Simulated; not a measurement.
# O3Si2La2, r2SCAN: a self-consistent calculation at fixed positions

Program: an electronic-structure code (development build), plane waves with its own PAW datasets. The cell is a known structure type with other elements put in, at an estimated volume. It was generated, and needn't be a real material.

## Input

Lengths are in Å, energies in eV and positions fractional. Keys for the starting density, mixing and convergence are left out.

```yaml
crystal:
  lattice:
    - [2.776918, 1.603255, 4.419811]
    - [-2.776918, 1.603255, 4.419811]
    - [0.0, -3.20651, 4.419811]
  atoms:
    - { symbol: O, position: [0.0, 0.0, 0.5] }
    - { symbol: O, position: [0.5, 0.0, 0.0] }
    - { symbol: O, position: [0.0, 0.5, 0.0] }
    - { symbol: Si, position: [0.24013, 0.24013, 0.24013] }
    - { symbol: Si, position: [0.75987, 0.75987, 0.75987] }
    - { symbol: La, position: [0.0, 0.0, 0.0] }
    - { symbol: La, position: [0.5, 0.5, 0.5] }
kpoints:
  mp_grid: { grid: [4, 4, 4], shift: [0.5, 0.5, 0.5] }
magnetization:
  spin_polarized: false
scf:
  occupations: { method: gaussian, width: 0.2956 }
  lower_state_search: "off"
hamiltonian:
  pseudopotentials: { kind: paw }
  xc: r2scan
basis:
  ecutwfc: 500
```

## Result

- Free energy: -15518.3922 eV per cell, -2216.9132 eV per atom (its zero depends on the PAW datasets)
- Energy extrapolated to zero smearing: -15518.2970 eV per cell
- Valence electrons: 48
- k-points at the start of the run: 10
- Spin: not polarised

Electrons near each atom are the smooth valence density's integral over a sphere (radii in Å: O 0.95, Si 1.40, La 1.40). The spheres may overlap, only waves up to 11 Å⁻¹ are summed, and the values aren't ionic charges.

| Atom | Electrons |
|---|---|
| O 1 | 5.79 |
| O 2 | 5.79 |
| O 3 | 5.79 |
| Si 4 | 4.00 |
| Si 5 | 4.00 |
| La 6 | 8.21 |
| La 7 | 8.21 |

Long-wave Fourier components of the smooth valence density, as its integral over the cell times exp(-iG·r), in electrons:

| h k l | d, Å | Re | Im |
|---|---|---|---|
| 0 0 1 | 4.521 | 5.33 | 0.00 |
| 0 1 0 | 4.521 | 5.33 | 0.00 |
| 1 0 0 | 4.521 | 5.33 | 0.00 |
| 1 1 1 | 4.420 | -15.9 | 0.00 |
| 0 1 1 | 3.893 | 2.84 | 0.00 |
| 1 0 1 | 3.893 | 2.84 | 0.00 |
| 1 1 0 | 3.893 | 2.84 | 0.00 |
| 0 1 -1 | 2.777 | 4.16 | 0.00 |
| 1 0 -1 | 2.777 | 4.16 | 0.00 |
| 1 -1 0 | 2.777 | 4.16 | 0.00 |
| 1 1 2 | 2.729 | 3.78 | 0.00 |
| 1 2 1 | 2.729 | 3.78 | 0.00 |
| 2 1 1 | 2.729 | 3.78 | 0.00 |
| 1 1 -1 | 2.366 | -11.1 | 0.00 |

This state isn't known to be the ground state.
